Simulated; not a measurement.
# OClK3, PBE: a self-consistent calculation at fixed positions

Program: an electronic-structure code (development build), plane waves with its own PAW datasets. The cell is a known structure type with other elements put in, at an estimated volume. It was generated, and needn't be a real material.

## Input

Lengths are in Å, energies in eV and positions fractional. Keys for the starting density, mixing and convergence are left out.

```yaml
crystal:
  lattice:
    - [5.152926, 0.0, 0.0]
    - [0.0, 5.152926, 0.0]
    - [0.0, 0.0, 5.152926]
  atoms:
    - { symbol: O, position: [0.0, 0.0, 0.0] }
    - { symbol: Cl, position: [0.5, 0.5, 0.5] }
    - { symbol: K, position: [0.5, 0.0, 0.0] }
    - { symbol: K, position: [0.0, 0.5, 0.0] }
    - { symbol: K, position: [0.0, 0.0, 0.5] }
kpoints:
  mp_grid: { grid: [4, 4, 4], shift: [0.0, 0.0, 0.0] }
magnetization:
  spin_polarized: false
scf:
  occupations: { method: fermi_dirac }
  lower_state_search: "off"
hamiltonian:
  pseudopotentials: { kind: paw }
  xc: pbe
basis:
  ecutwfc: 420
```

## Result

- Free energy: -6264.7062 eV per cell, -1252.9412 eV per atom (its zero depends on the PAW datasets)
- Energy extrapolated to zero smearing: -6264.7056 eV per cell
- Valence electrons: 40
- k-points at the start of the run: 10
- Spin: not polarised

Electrons near each atom are the smooth valence density's integral over a sphere (radii in Å: O 0.95, Cl 1.28, K 1.40). The spheres may overlap, only waves up to 11 Å⁻¹ are summed, and the values aren't ionic charges.

| Atom | Electrons |
|---|---|
| O 1 | 5.57 |
| Cl 2 | 6.18 |
| K 3 | 7.89 |
| K 4 | 7.89 |
| K 5 | 7.89 |

Long-wave Fourier components of the smooth valence density, as its integral over the cell times exp(-iG·r), in electrons:

| h k l | d, Å | Re | Im |
|---|---|---|---|
| 0 0 1 | 5.153 | 7.32 | 0.00 |
| 0 1 0 | 5.153 | 7.32 | 0.00 |
| 1 0 0 | 5.153 | 7.32 | 0.00 |
| 0 1 1 | 3.644 | 3.93 | 0.00 |
| 0 1 -1 | 3.644 | 3.93 | 0.00 |
| 1 0 1 | 3.644 | 3.93 | 0.00 |
| 1 0 -1 | 3.644 | 3.93 | 0.00 |
| 1 1 0 | 3.644 | 3.93 | 0.00 |
| 1 -1 0 | 3.644 | 3.93 | 0.00 |
| 1 1 1 | 2.975 | -14.0 | 0.00 |
| 1 1 -1 | 2.975 | -14.0 | 0.00 |
| 1 -1 1 | 2.975 | -14.0 | 0.00 |
| 1 -1 -1 | 2.975 | -14.0 | 0.00 |
| 0 0 2 | 2.576 | 19.7 | 0.00 |

This state isn't known to be the ground state.
